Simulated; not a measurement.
# P2Mn2Rb2, PBE: a self-consistent calculation at fixed positions

Program: an electronic-structure code (development build), plane waves with its own PAW datasets. The cell is a known structure type with other elements put in, then strained and with its atoms displaced. It was generated, and needn't be a real material.

## Input

Lengths are in Å, energies in eV and positions fractional. Keys for the starting density, mixing and convergence are left out.

```yaml
crystal:
  lattice:
    - [4.349573, -0.003909, -0.003628]
    - [-0.003909, 4.388515, -0.09114]
    - [-0.006649, -0.167035, 8.075402]
  atoms:
    - { symbol: P, position: [0.00227, 0.497255, 0.188307] }
    - { symbol: P, position: [0.508342, 0.975736, 0.810705] }
    - { symbol: Mn, position: [0.998187, 0.008739, 0.020376] }
    - { symbol: Mn, position: [0.491954, 0.472165, 0.019917] }
    - { symbol: Rb, position: [0.986245, 0.506866, 0.656096] }
    - { symbol: Rb, position: [0.504513, 0.016752, 0.36679] }
kpoints:
  mp_grid: { grid: [4, 4, 3], shift: [0.5, 0.0, 0.5] }
magnetization:
  spin_polarized: false
scf:
  occupations: { method: fermi_dirac }
  lower_state_search: "off"
hamiltonian:
  pseudopotentials: { kind: paw }
  xc: pbe
basis:
  ecutwfc: 420
```

## Result

- Free energy: -15842.0785 eV per cell, -2640.3464 eV per atom (its zero depends on the PAW datasets)
- Energy extrapolated to zero smearing: -15841.9126 eV per cell
- Valence electrons: 58
- k-points at the start of the run: 24
- Spin: not polarised

Electrons near each atom are the smooth valence density's integral over a sphere (radii in Å: P 1.39, Mn 1.40, Rb 1.40). The spheres may overlap, only waves up to 11 Å⁻¹ are summed, and the values aren't ionic charges.

| Atom | Electrons |
|---|---|
| P 1 | 4.42 |
| P 2 | 4.26 |
| Mn 3 | 14.09 |
| Mn 4 | 14.09 |
| Rb 5 | 7.50 |
| Rb 6 | 7.49 |

Long-wave Fourier components of the smooth valence density, as the integral over the cell of the density times exp(-iG·r), in electrons:

| h k l | d, Å | Re | Im |
|---|---|---|---|
| 0 0 1 | 8.070 | 21.9 | -2.86 |
| 0 1 0 | 4.386 | 0.11 | -2.80 |
| 1 0 0 | 4.350 | -0.01 | 0.32 |
| 0 0 2 | 4.035 | 16.1 | -5.65 |
| 0 1 -1 | 3.922 | 0.95 | 1.11 |
| 1 0 -1 | 3.832 | 1.15 | -4.11 |
| 1 0 1 | 3.826 | 0.15 | 2.54 |
| 0 1 1 | 3.788 | -1.83 | -5.74 |
| 1 -1 0 | 3.091 | 8.56 | -1.03 |
| 1 1 0 | 3.086 | 8.36 | 2.09 |
| 0 1 -2 | 3.033 | 1.51 | -12.9 |
| 1 0 -2 | 2.961 | -1.16 | 9.59 |
| 1 0 2 | 2.956 | -1.09 | -10.7 |
| 1 -1 1 | 2.914 | 23.7 | -2.79 |

This state isn't known to be the ground state. Spin polarisation was switched off, and a magnetic state may lie much lower.
